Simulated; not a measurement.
# Rb2LiMo4, r2SCAN: a self-consistent calculation at fixed positions

Program: an electronic-structure code (development build), plane waves with its own PAW datasets. The cell is a known structure type with other elements put in, at an estimated volume. It was generated, and needn't be a real material.

## Input

Lengths are in Å, energies in eV and positions fractional. Keys for the starting density, mixing and convergence are left out.

```yaml
crystal:
  lattice:
    - [0.0, 4.741103, 0.0]
    - [4.741103, 0.0, 0.0]
    - [2.370552, 2.370552, -7.817508]
  atoms:
    - { symbol: Rb, position: [0.35, 0.35, 0.3] }
    - { symbol: Rb, position: [0.65, 0.65, 0.7] }
    - { symbol: Li, position: [0.0, 0.0, 0.0] }
    - { symbol: Mo, position: [0.15, 0.15, 0.7] }
    - { symbol: Mo, position: [0.85, 0.85, 0.3] }
    - { symbol: Mo, position: [0.0, 0.5, 0.0] }
    - { symbol: Mo, position: [0.5, 0.0, 0.0] }
kpoints:
  mp_grid: { grid: [4, 4, 3], shift: [0.5, 0.5, 0.0] }
magnetization:
  spin_polarized: false
scf:
  occupations: { method: fermi_dirac }
  lower_state_search: "off"
hamiltonian:
  pseudopotentials: { kind: paw }
  xc: r2scan
basis:
  ecutwfc: 500
```

## Result

- Free energy: -26612.4643 eV per cell, -3801.7806 eV per atom (its zero depends on the PAW datasets)
- Energy extrapolated to zero smearing: -26612.2418 eV per cell
- Valence electrons: 77
- k-points at the start of the run: 16
- Spin: not polarised

Electrons near each atom are the smooth valence density's integral over a sphere (radii in Å: Rb 1.40, Li 1.40, Mo 1.40). The spheres may overlap, only waves up to 11 Å⁻¹ are summed, and the values aren't ionic charges.

| Atom | Electrons |
|---|---|
| Rb 1 | 7.58 |
| Rb 2 | 7.58 |
| Li 3 | 4.17 |
| Mo 4 | 12.28 |
| Mo 5 | 12.28 |
| Mo 6 | 12.21 |
| Mo 7 | 12.21 |

Long-wave Fourier components of the smooth valence density, as its integral over the cell times exp(-iG·r), in electrons:

| h k l | d, Å | Re | Im |
|---|---|---|---|
| 0 0 1 | 7.817 | 15.6 | 0.00 |
| 0 1 0 | 4.537 | 7.68 | 0.00 |
| 0 1 1 | 4.537 | 7.68 | 0.00 |
| 1 0 0 | 4.537 | 7.68 | 0.00 |
| 1 0 1 | 4.537 | 7.68 | 0.00 |
| 0 0 2 | 3.909 | -3.28 | 0.00 |
| 0 1 2 | 3.507 | -5.24 | 0.00 |
| 0 1 -1 | 3.507 | -5.24 | 0.00 |
| 1 0 2 | 3.507 | -5.24 | 0.00 |
| 1 0 -1 | 3.507 | -5.24 | 0.00 |
| 1 1 1 | 3.353 | 11.5 | 0.00 |
| 1 -1 0 | 3.353 | 11.5 | 0.00 |
| 1 1 0 | 3.081 | -21.1 | 0.00 |
| 1 1 2 | 3.081 | -21.1 | 0.00 |

This state isn't known to be the ground state.
